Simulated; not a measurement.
# Ir4Ge8Tb4, PBEsol +U: a self-consistent calculation at fixed positions

Program: an electronic-structure code (development build), plane waves with its own PAW datasets. The cell matches entry 1526085 of the Crystallography Open Database, at 1.004 times its volume per atom.

## Input

Lengths are in Å, energies in eV and positions fractional. Keys for the starting density, mixing and convergence are left out.

```yaml
crystal:
  lattice:
    - [-2.13162763, 7.97925893, 4.41025716]
    - [2.13162763, -7.97925893, 4.41025716]
    - [2.13162763, 7.97925893, -4.41025716]
  atoms:
    - { symbol: Ir, position: [0.3962, 0.7515, 0.6447] }
    - { symbol: Ir, position: [0.1068, 0.7515, 0.3553] }
    - { symbol: Ir, position: [0.6038, 0.2485, 0.3553] }
    - { symbol: Ir, position: [0.8932, 0.2485, 0.6447] }
    - { symbol: Ge, position: [0.6443, 0.8469, 0.7974] }
    - { symbol: Ge, position: [0.0495, 0.8469, 0.2026] }
    - { symbol: Ge, position: [0.3557, 0.1531, 0.2026] }
    - { symbol: Ge, position: [0.9505, 0.1531, 0.7974] }
    - { symbol: Ge, position: [0.5739, 0.0, 0.5739] }
    - { symbol: Ge, position: [0.4261, 0.0, 0.4261] }
    - { symbol: Tb, position: [0.2575, 0.2575, 0.0] }
    - { symbol: Tb, position: [0.7425, 0.7425, 0.0] }
    - { symbol: Ge, position: [0.0761, 0.5, 0.5761] }
    - { symbol: Ge, position: [0.9239, 0.5, 0.4239] }
    - { symbol: Tb, position: [0.7106, 0.5, 0.2106] }
    - { symbol: Tb, position: [0.2894, 0.5, 0.7894] }
kpoints:
  mp_grid: { grid: [3, 5, 5], shift: [0.5, 0.0, 0.5] }
magnetization:
  spin_polarized: false
scf:
  occupations: { method: fermi_dirac }
hamiltonian:
  pseudopotentials: { kind: paw }
  xc: pbesol
  hubbard:
    projectors: all-electron-ortho-atomic
    sites: [{ species: Tb, l: f, u_eff: 6.2 }]
basis:
  ecutwfc: 420
```

## Result

- Free energy: -120556.7968 eV per cell, -7534.7998 eV per atom (its zero depends on the PAW datasets)
- Energy extrapolated to zero smearing: -120556.6533 eV per cell
- Valence electrons: 256
- k-points at the start of the run: 38
- Spin: not polarised

Electrons near each atom are the smooth valence density's integral over a sphere (radii in Å: Ir 1.40, Ge 1.40, Tb 1.40). The spheres may overlap, only waves up to 11 Å⁻¹ are summed, and the values aren't ionic charges.

| Atom | Electrons |
|---|---|
| Ir 1 | 16.26 |
| Ir 2 | 16.26 |
| Ir 3 | 16.26 |
| Ir 4 | 16.26 |
| Ge 5 | 13.31 |
| Ge 6 | 13.31 |
| Ge 7 | 13.31 |
| Ge 8 | 13.31 |
| Ge 9 | 13.33 |
| Ge 10 | 13.33 |
| Tb 11 | 16.67 |
| Tb 12 | 16.67 |
| Ge 13 | 13.12 |
| Ge 14 | 13.12 |
| Tb 15 | 16.88 |
| Tb 16 | 16.88 |

Eigenvalues of the Hubbard occupation matrices (for one spin):

- Tb 11 4f: 0.01 0.01 0.10 1.00 1.00 1.00 1.00
- Tb 12 4f: 0.01 0.01 0.10 1.00 1.00 1.00 1.00
- Tb 15 4f: 0.02 0.03 0.04 1.00 1.00 1.00 1.00
- Tb 16 4f: 0.02 0.03 0.04 1.00 1.00 1.00 1.00

Long-wave Fourier components of the smooth valence density, as its integral over the cell times exp(-iG·r), in electrons:

| h k l | d, Å | Re | Im |
|---|---|---|---|
| 1 -1 1 | 7.979 | -23.9 | 0.00 |
| 0 1 -1 | 7.720 | -1.90 | 0.00 |
| 1 0 0 | 7.720 | -1.90 | 0.00 |
| 1 -2 2 | 4.555 | -2.60 | 0.00 |
| 2 -1 1 | 4.555 | -2.60 | 0.00 |
| 1 1 -1 | 4.410 | -22.3 | 0.00 |
| 0 0 1 | 4.119 | -23.1 | 0.00 |
| 1 -1 0 | 4.119 | -23.1 | 0.00 |
| 2 -2 2 | 3.990 | 1.81 | 0.00 |
| 0 2 -2 | 3.860 | -0.91 | 0.00 |
| 2 0 0 | 3.860 | -0.91 | 0.00 |
| 1 0 -1 | 3.838 | -2.95 | 0.00 |
| 0 1 0 | 3.838 | -2.95 | 0.00 |
| 2 -1 0 | 3.459 | 1.88 | 0.00 |

This state isn't known to be the ground state.
